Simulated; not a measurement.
# YRe, revPBE0: a self-consistent calculation at fixed positions

Program: an electronic-structure code (development build), plane waves with its own PAW datasets. The system is an isolated atom, molecule or cluster in a periodic box.

## Input

Lengths are in Å, energies in eV and positions fractional. Keys for the starting density, mixing and convergence are left out.

```yaml
crystal:
  lattice:
    - [13.735867, 0.0, 0.0]
    - [0.0, 11.846969, 0.0]
    - [0.0, 0.0, 10.878417]
  atoms:
    - { symbol: "Y", position: [0.369863507, 0.425445567, 0.526333854], spin: 1.0 }
    - { symbol: Re, position: [0.630136493, 0.574554433, 0.473666146], spin: 5.0 }
kpoints:
  mp_grid: { grid: [1, 1, 1], shift: [0, 0, 0] }
magnetization:
  spin_polarized: true
scf:
  occupations: { method: gaussian, width: 0.0484 }
  lower_state_search: full
hamiltonian:
  pseudopotentials: { kind: paw }
  xc: revpbe0
basis:
  ecutwfc: 420
```

## Result

- Free energy: -14718.0137 eV per cell, -7359.0069 eV per atom (its zero depends on the PAW datasets)
- Valence electrons: 26
- k-points at the start of the run: 1
- Spin: collinear
- Total spin moment of the cell: about 4.0 μB

Electrons near each atom are the smooth valence density's integral over a sphere (radii in Å: Y 1.40, Re 1.40). The spheres may overlap, only waves up to 11 Å⁻¹ are summed, and the values aren't ionic charges. The spin moments are the program's own, from other spheres that don't overlap.

| Atom | Electrons | Spin moment, μB |
|---|---|---|
| Y 1 | 8.69 | -0.69 |
| Re 2 | 12.95 | 4.71 |

Long-wave Fourier components of the smooth valence density, as its integral over the cell times exp(-iG·r), in electrons:

| h k l | d, Å | Re | Im |
|---|---|---|---|
| 1 0 0 | 13.736 | -17.0 | 3.04 |
| 0 1 0 | 11.847 | -21.9 | 1.89 |
| 0 0 1 | 10.878 | -24.0 | -0.69 |
| 1 1 0 | 8.971 | 6.64 | -4.01 |
| 1 -1 0 | 8.971 | 22.1 | -1.42 |
| 1 0 1 | 8.528 | 18.6 | -2.51 |
| 1 0 -1 | 8.528 | 13.0 | -3.46 |
| 0 1 1 | 8.013 | 22.0 | -1.23 |
| 0 1 -1 | 8.013 | 18.6 | -2.46 |
| 1 1 1 | 6.921 | -9.69 | 3.69 |
| 1 1 -1 | 6.921 | -2.68 | 4.10 |
| 1 -1 1 | 6.921 | -21.8 | 0.75 |
| 1 -1 -1 | 6.921 | -19.3 | 2.02 |
| 2 0 0 | 6.868 | -1.39 | -4.12 |

This state isn't known to be the ground state.
